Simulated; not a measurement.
# Ca2Cl2O4H4, a composed functional: a self-consistent calculation at fixed positions

Program: an electronic-structure code (development build), plane waves with its own PAW datasets. The cell is a known structure type with other elements put in, at an estimated volume. It was generated, and needn't be a real material.

## Input

Lengths are in Å, energies in eV and positions fractional. Keys for the starting density, mixing and convergence are left out.

```yaml
crystal:
  lattice:
    - [6.002477, 0.0, 0.0]
    - [0.0, 3.685065, 0.0]
    - [-2.463665, 0.0, 6.079441]
  atoms:
    - { symbol: Ca, position: [0.30639, 0.25, 0.12951] }
    - { symbol: Ca, position: [0.69361, 0.75, 0.87049] }
    - { symbol: Cl, position: [0.246, 0.75, 0.4378] }
    - { symbol: Cl, position: [0.754, 0.25, 0.5622] }
    - { symbol: O, position: [0.097, 0.75, 0.9173] }
    - { symbol: O, position: [0.903, 0.25, 0.0827] }
    - { symbol: O, position: [0.568, 0.75, 0.1625] }
    - { symbol: O, position: [0.432, 0.25, 0.8375] }
    - { symbol: H, position: [0.067042, 0.75, 0.765217] }
    - { symbol: H, position: [0.932958, 0.25, 0.234783] }
    - { symbol: H, position: [0.684051, 0.75, 0.307563] }
    - { symbol: H, position: [0.315949, 0.25, 0.692437] }
kpoints:
  mp_grid: { grid: [3, 5, 3], shift: [0.0, 0.5, 0.0] }
magnetization:
  spin_polarized: false
scf:
  occupations: { method: fermi_dirac }
  lower_state_search: "off"
hamiltonian:
  pseudopotentials: { kind: paw }
  xc: { exchange: { b88: 0.75, slater: 0.25 }, correlation: lyp }
basis:
  ecutwfc: 420
```

## Result

- Free energy: -8076.5905 eV per cell, -673.0492 eV per atom (its zero depends on the PAW datasets)
- Energy extrapolated to zero smearing: -8076.4505 eV per cell
- Valence electrons: 62
- k-points at the start of the run: 15
- Spin: not polarised

Electrons near each atom are the smooth valence density's integral over a sphere (radii in Å: Ca 1.40, Cl 1.28, O 0.95, H 0.66). The spheres may overlap, only waves up to 11 Å⁻¹ are summed, and the values aren't ionic charges.

| Atom | Electrons |
|---|---|
| Ca 1 | 8.65 |
| Ca 2 | 8.65 |
| Cl 3 | 6.16 |
| Cl 4 | 6.16 |
| O 5 | 5.79 |
| O 6 | 5.79 |
| O 7 | 5.80 |
| O 8 | 5.80 |
| H 9 | 1.11 |
| H 10 | 1.11 |
| H 11 | 1.12 |
| H 12 | 1.12 |

Long-wave Fourier components of the smooth valence density, as its integral over the cell times exp(-iG·r), in electrons:

| h k l | d, Å | Re | Im |
|---|---|---|---|
| 0 0 1 | 6.079 | 15.8 | 0.00 |
| 1 0 0 | 5.563 | -5.56 | 0.00 |
| 1 0 -1 | 5.188 | 4.95 | 0.00 |
| 1 0 1 | 3.501 | -4.80 | 0.00 |
| 1 0 -2 | 3.225 | 5.74 | 0.00 |
| 0 1 1 | 3.151 | -2.40 | 0.00 |
| 0 1 -1 | 3.151 | 2.40 | 0.00 |
| 1 1 0 | 3.072 | -2.63 | 0.00 |
| 1 -1 0 | 3.072 | 2.63 | 0.00 |
| 0 0 2 | 3.040 | 3.14 | 0.00 |
| 1 1 -1 | 3.004 | -1.82 | 0.00 |
| 1 -1 -1 | 3.004 | 1.82 | 0.00 |
| 2 0 -1 | 2.990 | 3.01 | 0.00 |
| 2 0 0 | 2.781 | -5.74 | 0.00 |

This state isn't known to be the ground state.
